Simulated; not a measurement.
# Se2NdRb, r2SCAN: a self-consistent calculation at fixed positions

Program: an electronic-structure code (development build), plane waves with its own PAW datasets. The cell is a known structure type with other elements put in, at an estimated volume. It was generated, and needn't be a real material.

## Input

Lengths are in Å, energies in eV and positions fractional. Keys for the starting density, mixing and convergence are left out.

```yaml
crystal:
  lattice:
    - [2.122637, 3.676507, 0.0]
    - [-2.122637, 3.676507, 0.0]
    - [0.0, -2.451005, 7.924739]
  atoms:
    - { symbol: Se, position: [0.23272, 0.23272, 0.69816] }
    - { symbol: Se, position: [0.76728, 0.76728, 0.30184] }
    - { symbol: Nd, position: [0.5, 0.5, 0.5] }
    - { symbol: Rb, position: [0.0, 0.0, 0.0] }
kpoints:
  mp_grid: { grid: [5, 5, 3], shift: [0.5, 0.5, 0.0] }
magnetization:
  spin_polarized: false
scf:
  occupations: { method: gaussian, width: 0.095 }
  lower_state_search: standard
hamiltonian:
  pseudopotentials: { kind: paw }
  xc: r2scan
basis:
  ecutwfc: 500
```

## Result

- Free energy: -21584.3712 eV per cell, -5396.0928 eV per atom (its zero depends on the PAW datasets)
- Energy extrapolated to zero smearing: -21584.3338 eV per cell
- Valence electrons: 55
- k-points at the start of the run: 24
- Spin: not polarised

Electrons near each atom are the smooth valence density's integral over a sphere (radii in Å: Se 1.40, Nd 1.40, Rb 1.40). The spheres may overlap, only waves up to 11 Å⁻¹ are summed, and the values aren't ionic charges.

| Atom | Electrons |
|---|---|
| Se 1 | 15.18 |
| Se 2 | 15.18 |
| Nd 3 | 11.46 |
| Rb 4 | 7.46 |

Long-wave Fourier components of the smooth valence density, as its integral over the cell times exp(-iG·r), in electrons:

| h k l | d, Å | Re | Im |
|---|---|---|---|
| 0 0 1 | 7.925 | -14.1 | 0.00 |
| 0 0 2 | 3.962 | -6.19 | 0.00 |
| 1 1 -1 | 3.633 | -0.15 | 0.00 |
| 1 0 0 | 3.633 | -0.15 | 0.00 |
| 0 1 0 | 3.633 | -0.15 | 0.00 |
| 1 0 -1 | 3.512 | -10.8 | 0.00 |
| 0 1 -1 | 3.512 | -10.8 | 0.00 |
| 1 1 0 | 3.512 | -10.8 | 0.00 |
| 1 1 -2 | 3.127 | 31.7 | 0.00 |
| 0 1 1 | 3.127 | 31.7 | 0.00 |
| 1 0 1 | 3.127 | 31.7 | 0.00 |
| 1 0 -2 | 2.909 | 8.79 | 0.00 |
| 1 1 1 | 2.909 | 8.79 | 0.00 |
| 0 1 -2 | 2.909 | 8.79 | 0.00 |

This state isn't known to be the ground state.
